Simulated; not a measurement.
# S4Li2Nb2Se, PBEsol: a self-consistent calculation at fixed positions

Program: an electronic-structure code (development build), plane waves with its own PAW datasets. The cell is a crystal's, with a point defect. It was generated, and needn't be a real material.

## Input

Lengths are in Å, energies in eV and positions fractional. Keys for the starting density, mixing and convergence are left out.

```yaml
crystal:
  lattice:
    - [1.743757, 3.073322, -0.005541]
    - [-1.883443, 3.15397, -0.016902]
    - [0.043997, -0.05018, 13.824209]
  atoms:
    - { symbol: S, position: [0.383645, 0.343476, 0.125524] }
    - { symbol: S, position: [0.697298, 0.660257, 0.627305] }
    - { symbol: S, position: [0.346819, 0.365931, 0.365123] }
    - { symbol: S, position: [0.667438, 0.685387, 0.856451] }
    - { symbol: Li, position: [0.009324, 0.992764, 0.008249] }
    - { symbol: Li, position: [0.985, 0.014982, 0.499409] }
    - { symbol: Nb, position: [0.977492, 0.018564, 0.244673] }
    - { symbol: Nb, position: [0.993667, 0.014095, 0.7459] }
    - { symbol: Se, position: [0.298576, 0.339882, 0.611325] }
kpoints:
  mp_grid: { grid: [6, 6, 2], shift: [0.0, 0.0, 0.0] }
magnetization:
  spin_polarized: false
scf:
  occupations: { method: fermi_dirac }
  lower_state_search: "off"
hamiltonian:
  pseudopotentials: { kind: paw }
  xc: pbesol
basis:
  ecutwfc: 420
```

## Result

- Free energy: -18362.3219 eV per cell, -2040.2580 eV per atom (its zero depends on the PAW datasets)
- Energy extrapolated to zero smearing: -18362.2683 eV per cell
- Valence electrons: 72
- k-points at the start of the run: 40
- Spin: not polarised

Electrons near each atom are the smooth valence density's integral over a sphere (radii in Å: S 1.32, Li 1.40, Nb 1.40, Se 1.40). The spheres may overlap, only waves up to 11 Å⁻¹ are summed, and the values aren't ionic charges.

| Atom | Electrons |
|---|---|
| S 1 | 5.35 |
| S 2 | 6.50 |
| S 3 | 5.30 |
| S 4 | 5.35 |
| Li 5 | 2.51 |
| Li 6 | 2.80 |
| Nb 7 | 11.09 |
| Nb 8 | 11.40 |
| Se 9 | 16.30 |

Long-wave Fourier components of the smooth valence density, as its integral over the cell times exp(-iG·r), in electrons:

| h k l | d, Å | Re | Im |
|---|---|---|---|
| 0 0 1 | 13.824 | -12.0 | 10.1 |
| 0 0 2 | 6.912 | -16.9 | -16.1 |
| 0 0 3 | 4.608 | 6.14 | 10.3 |
| 0 0 4 | 3.456 | -4.39 | -4.56 |
| 0 1 0 | 3.195 | 5.85 | -10.6 |
| 0 1 -1 | 3.119 | 6.10 | 10.4 |
| 1 1 0 | 3.111 | 6.08 | 9.35 |
| 0 1 1 | 3.106 | 4.06 | 3.91 |
| 1 0 0 | 3.073 | 8.25 | -8.27 |
| 1 1 -1 | 3.040 | 3.66 | 0.18 |
| 1 1 1 | 3.031 | 7.81 | -12.4 |
| 1 0 1 | 3.001 | 2.90 | 6.45 |
| 1 0 -1 | 2.999 | 0.94 | 8.71 |
| 0 1 -2 | 2.910 | -0.57 | -5.43 |

This state isn't known to be the ground state.
